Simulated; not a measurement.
# Si4Hf2, PBE: a self-consistent calculation at fixed positions

Program: an electronic-structure code (development build), plane waves with its own PAW datasets. The cell is strained, with displaced atoms. It was generated, and needn't be a real material.

## Input

Lengths are in Å, energies in eV and positions fractional. Keys for the starting density, mixing and convergence are left out.

```yaml
crystal:
  lattice:
    - [3.688774, -0.005164, 0.006776]
    - [1.854632, -7.263843, -0.020962]
    - [-0.006719, -0.01217, -3.631344]
  atoms:
    - { symbol: Si, position: [0.429399, 0.091348, 0.723451] }
    - { symbol: Si, position: [0.599422, 0.864688, 0.278437] }
    - { symbol: Hf, position: [0.145682, 0.80575, 0.754237] }
    - { symbol: Hf, position: [0.793898, 0.212404, 0.16115] }
    - { symbol: Si, position: [0.727655, 0.511597, 0.72614] }
    - { symbol: Si, position: [0.216986, 0.493202, 0.267409] }
kpoints:
  mp_grid: { grid: [5, 3, 5], shift: [0.5, 0.0, 0.5] }
magnetization:
  spin_polarized: false
scf:
  occupations: { method: methfessel_paxton, width: 0.0302 }
  lower_state_search: "off"
hamiltonian:
  pseudopotentials: { kind: paw }
  xc: pbe
basis:
  ecutwfc: 420
```

## Result

- Free energy: -33987.8086 eV per cell, -5664.6348 eV per atom (its zero depends on the PAW datasets)
- Energy extrapolated to zero smearing: -33987.8087 eV per cell
- Valence electrons: 68
- k-points at the start of the run: 38
- Spin: not polarised

Electrons near each atom are the smooth valence density's integral over a sphere (radii in Å: Si 1.40, Hf 1.40). The spheres may overlap, only waves up to 11 Å⁻¹ are summed, and the values aren't ionic charges.

| Atom | Electrons |
|---|---|
| Si 1 | 3.84 |
| Si 2 | 3.78 |
| Hf 3 | 24.33 |
| Hf 4 | 24.23 |
| Si 5 | 3.52 |
| Si 6 | 3.49 |

Long-wave Fourier components of the smooth valence density, as its integral over the cell times exp(-iG·r), in electrons:

| h k l | d, Å | Re | Im |
|---|---|---|---|
| 0 1 0 | 7.261 | 12.2 | -0.03 |
| 0 0 1 | 3.631 | 9.85 | 2.99 |
| 0 2 0 | 3.631 | -28.4 | 3.78 |
| 1 1 0 | 3.578 | 34.3 | 4.88 |
| 1 0 0 | 3.573 | 14.2 | 3.51 |
| 0 1 1 | 3.256 | -28.3 | -6.17 |
| 0 1 -1 | 3.239 | 33.1 | -12.0 |
| 1 2 0 | 2.938 | 3.25 | 0.19 |
| 1 -1 0 | 2.930 | -24.8 | -5.98 |
| 0 2 1 | 2.576 | -22.5 | -3.33 |
| 0 2 -1 | 2.559 | 6.74 | -3.69 |
| 1 0 -1 | 2.554 | -21.6 | 1.93 |
| 1 1 -1 | 2.551 | 12.9 | -1.96 |
| 1 1 1 | 2.546 | 4.61 | 1.67 |

This state isn't known to be the ground state.
